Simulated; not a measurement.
# Pb4F7Al, a composed functional: a self-consistent calculation at fixed positions

Program: an electronic-structure code (development build), plane waves with its own PAW datasets. The cell is a crystal's, with a point defect. It was generated, and needn't be a real material.

## Input

Lengths are in Å, energies in eV and positions fractional. Keys for the starting density, mixing and convergence are left out.

```yaml
crystal:
  lattice:
    - [6.699326, 0.067785, 0.011528]
    - [0.041039, 3.89103, 0.07391]
    - [0.013696, 0.145034, 7.755047]
  atoms:
    - { symbol: Pb, position: [0.2416, 0.240962, 0.116642] }
    - { symbol: Pb, position: [0.243511, 0.799251, 0.606747] }
    - { symbol: Pb, position: [0.736788, 0.210275, 0.412135] }
    - { symbol: Pb, position: [0.762833, 0.731064, 0.875398] }
    - { symbol: F, position: [0.869333, 0.272715, 0.070725] }
    - { symbol: F, position: [0.643245, 0.715503, 0.580999] }
    - { symbol: Al, position: [0.366633, 0.214056, 0.447507] }
    - { symbol: F, position: [0.13675, 0.743931, 0.938679] }
    - { symbol: F, position: [0.443166, 0.312449, 0.837185] }
    - { symbol: F, position: [0.03765, 0.724231, 0.347643] }
    - { symbol: F, position: [0.980033, 0.251528, 0.652496] }
    - { symbol: F, position: [0.520333, 0.724578, 0.157159] }
kpoints:
  mp_grid: { grid: [3, 5, 3], shift: [0.0, 0.0, 0.5] }
magnetization:
  spin_polarized: false
scf:
  occupations: { method: fermi_dirac }
  lower_state_search: "off"
hamiltonian:
  pseudopotentials: { kind: paw }
  xc: { exchange: { pbe: 0.36, b88: 0.64 }, correlation: pbesol }
total_charge: -1
basis:
  ecutwfc: 420
```

## Result

- Free energy: -54009.3385 eV per cell, -4500.7782 eV per atom (its zero depends on the PAW datasets)
- Energy extrapolated to zero smearing: -54009.2830 eV per cell
- Valence electrons: 109
- k-points at the start of the run: 23
- Spin: not polarised

Electrons near each atom are the smooth valence density's integral over a sphere (radii in Å: Pb 1.40, F 0.96, Al 1.40). The spheres may overlap, only waves up to 11 Å⁻¹ are summed, and the values aren't ionic charges.

| Atom | Electrons |
|---|---|
| Pb 1 | 11.87 |
| Pb 2 | 12.23 |
| Pb 3 | 11.99 |
| Pb 4 | 11.77 |
| F 5 | 6.68 |
| F 6 | 6.72 |
| Al 7 | 2.73 |
| F 8 | 6.68 |
| F 9 | 6.65 |
| F 10 | 6.66 |
| F 11 | 6.67 |
| F 12 | 6.65 |

Long-wave Fourier components of the smooth valence density, as its integral over the cell times exp(-iG·r), in electrons:

| h k l | d, Å | Re | Im |
|---|---|---|---|
| 0 0 1 | 7.751 | 1.36 | 3.92 |
| 1 0 0 | 6.698 | 4.62 | 0.98 |
| 1 0 1 | 5.075 | -0.65 | -5.44 |
| 1 0 -1 | 5.061 | 0.47 | -4.15 |
| 0 1 0 | 3.888 | -1.95 | 4.87 |
| 0 0 2 | 3.875 | 10.2 | -5.80 |
| 0 1 1 | 3.529 | -15.3 | -4.58 |
| 0 1 -1 | 3.424 | 4.21 | -1.85 |
| 1 1 0 | 3.393 | 4.33 | -5.38 |
| 1 0 2 | 3.359 | -13.3 | 5.19 |
| 1 0 -2 | 3.350 | 20.3 | 1.30 |
| 2 0 0 | 3.349 | -14.5 | -5.09 |
| 1 -1 0 | 3.333 | -0.67 | 0.18 |
| 1 1 1 | 3.148 | -12.4 | 0.69 |

This state isn't known to be the ground state.
